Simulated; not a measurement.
# O4Ag2In2, a composed functional: a self-consistent calculation at fixed positions

Program: an electronic-structure code (development build), plane waves with its own PAW datasets. The cell is a known structure type with other elements put in, at an estimated volume. It was generated, and needn't be a real material.

## Input

Lengths are in Å, energies in eV and positions fractional. Keys for the starting density, mixing and convergence are left out.

```yaml
crystal:
  lattice:
    - [0.0, 5.244024, 0.0]
    - [5.244024, 0.0, 0.0]
    - [2.622012, 2.622012, -5.035742]
  atoms:
    - { symbol: O, position: [0.375, 0.375, 0.75] }
    - { symbol: O, position: [0.625, 0.125, 0.25] }
    - { symbol: O, position: [0.875, 0.875, 0.75] }
    - { symbol: O, position: [0.125, 0.625, 0.25] }
    - { symbol: Ag, position: [0.0, 0.0, 0.0] }
    - { symbol: Ag, position: [0.75, 0.25, 0.5] }
    - { symbol: In, position: [0.5, 0.5, 0.0] }
    - { symbol: In, position: [0.25, 0.75, 0.5] }
kpoints:
  mp_grid: { grid: [4, 4, 4], shift: [0.0, 0.0, 0.5] }
magnetization:
  spin_polarized: false
scf:
  occupations: { method: fermi_dirac }
  lower_state_search: "off"
hamiltonian:
  pseudopotentials: { kind: paw }
  xc:
    exchange: { pbe: { weight: 1.0, kappa: 1.069, mu: 0.183 } }
    correlation: pbesol
basis:
  ecutwfc: 420
```

## Result

- Free energy: -28568.4250 eV per cell, -3571.0531 eV per atom (its zero depends on the PAW datasets)
- Energy extrapolated to zero smearing: -28568.3951 eV per cell
- Valence electrons: 88
- k-points at the start of the run: 11
- Spin: not polarised

Electrons near each atom are the smooth valence density's integral over a sphere (radii in Å: O 0.95, Ag 1.40, In 1.40). The spheres may overlap, only waves up to 11 Å⁻¹ are summed, and the values aren't ionic charges.

| Atom | Electrons |
|---|---|
| O 1 | 5.53 |
| O 2 | 5.53 |
| O 3 | 5.53 |
| O 4 | 5.53 |
| Ag 5 | 18.04 |
| Ag 6 | 18.04 |
| In 7 | 11.33 |
| In 8 | 11.33 |

Long-wave Fourier components of the smooth valence density, as the integral over the cell of the density times exp(-iG·r), in electrons:

| h k l | d, Å | Re | Im |
|---|---|---|---|
| 0 1 0 | 4.651 | 5.92 | -5.92 |
| 0 1 1 | 4.651 | 5.92 | 5.92 |
| 1 0 0 | 4.651 | 5.92 | 5.92 |
| 1 0 1 | 4.651 | 5.92 | -5.92 |
| 1 1 0 | 2.986 | 40.2 | 17.9 |
| 1 1 2 | 2.986 | 40.2 | -17.9 |
| 1 -1 1 | 2.986 | 40.2 | 17.9 |
| 1 -1 -1 | 2.986 | 40.2 | -17.9 |
| 0 1 2 | 2.827 | 5.02 | -5.02 |
| 0 1 -1 | 2.827 | 5.02 | 5.02 |
| 1 0 2 | 2.827 | 5.02 | 5.02 |
| 1 0 -1 | 2.827 | 5.02 | -5.02 |
| 0 2 1 | 2.622 | 20.0 | 0.00 |
| 2 0 1 | 2.622 | 20.0 | 0.00 |

This state isn't known to be the ground state.
